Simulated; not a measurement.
# CsHgBr3, a composed functional: a self-consistent calculation at fixed positions

Program: an electronic-structure code (development build), plane waves with its own PAW datasets. The cell is a slab in vacuum. It was generated, and needn't be a real material.

## Input

Lengths are in Å, energies in eV and positions fractional. Keys for the starting density, mixing and convergence are left out.

```yaml
crystal:
  lattice:
    - [8.133254, 0.0, 0.0]
    - [0.160015, -5.5838, 0.0]
    - [0.0, 0.0, 19.3986776]
  atoms:
    - { symbol: Cs, position: [0.610637, 0.01378, 0.5618258] }
    - { symbol: Hg, position: [0.126457, 0.499647, 0.56111637] }
    - { symbol: Br, position: [0.862126, 0.478985, 0.4381742] }
    - { symbol: Br, position: [0.355952, 0.486948, 0.4445381] }
    - { symbol: Br, position: [0.114173, 0.00902, 0.56155481] }
kpoints:
  mp_grid: { grid: [3, 3, 1], shift: [0.5, 0.0, 0.0] }
magnetization:
  spin_polarized: false
scf:
  occupations: { method: fermi_dirac }
  lower_state_search: "off"
hamiltonian:
  pseudopotentials: { kind: paw }
  xc: { exchange: b88, correlation: pbe }
efield:
  axis: 3
  dipole_correction: true
  amplitude: -0.007
basis:
  ecutwfc: 420
```

## Result

- Free energy: -27937.1579 eV per cell, -5587.4316 eV per atom (its zero depends on the PAW datasets)
- Energy extrapolated to zero smearing: -27937.0889 eV per cell
- Valence electrons: 50
- k-points at the start of the run: 5
- Spin: not polarised

Electrons near each atom are the smooth valence density's integral over a sphere (radii in Å: Cs 1.40, Hg 1.40, Br 1.40). The spheres may overlap, only waves up to 11 Å⁻¹ are summed, and the values aren't ionic charges.

| Atom | Electrons |
|---|---|
| Cs 1 | 6.67 |
| Hg 2 | 18.39 |
| Br 3 | 5.90 |
| Br 4 | 5.92 |
| Br 5 | 5.99 |

Long-wave Fourier components of the smooth valence density, as its integral over the cell times exp(-iG·r), in electrons:

| h k l | d, Å | Re | Im |
|---|---|---|---|
| 0 0 1 | 19.399 | -45.5 | 8.08 |
| 0 0 2 | 9.699 | 33.5 | -14.3 |
| 1 0 0 | 8.130 | 12.4 | -12.9 |
| 1 0 1 | 7.498 | -6.38 | 16.2 |
| 1 0 -1 | 7.498 | -16.1 | 7.52 |
| 0 0 3 | 6.466 | -17.6 | 17.3 |
| 1 0 2 | 6.231 | -0.43 | -16.8 |
| 1 0 -2 | 6.231 | 16.9 | -1.23 |
| 0 1 0 | 5.584 | -16.4 | -2.06 |
| 0 1 1 | 5.366 | 15.1 | 3.71 |
| 0 1 -1 | 5.366 | 15.2 | 0.05 |
| 1 0 3 | 5.061 | 6.56 | 14.9 |
| 1 0 -3 | 5.061 | -14.8 | -4.71 |
| 0 0 4 | 4.850 | 1.79 | -17.0 |

This state isn't known to be the ground state.
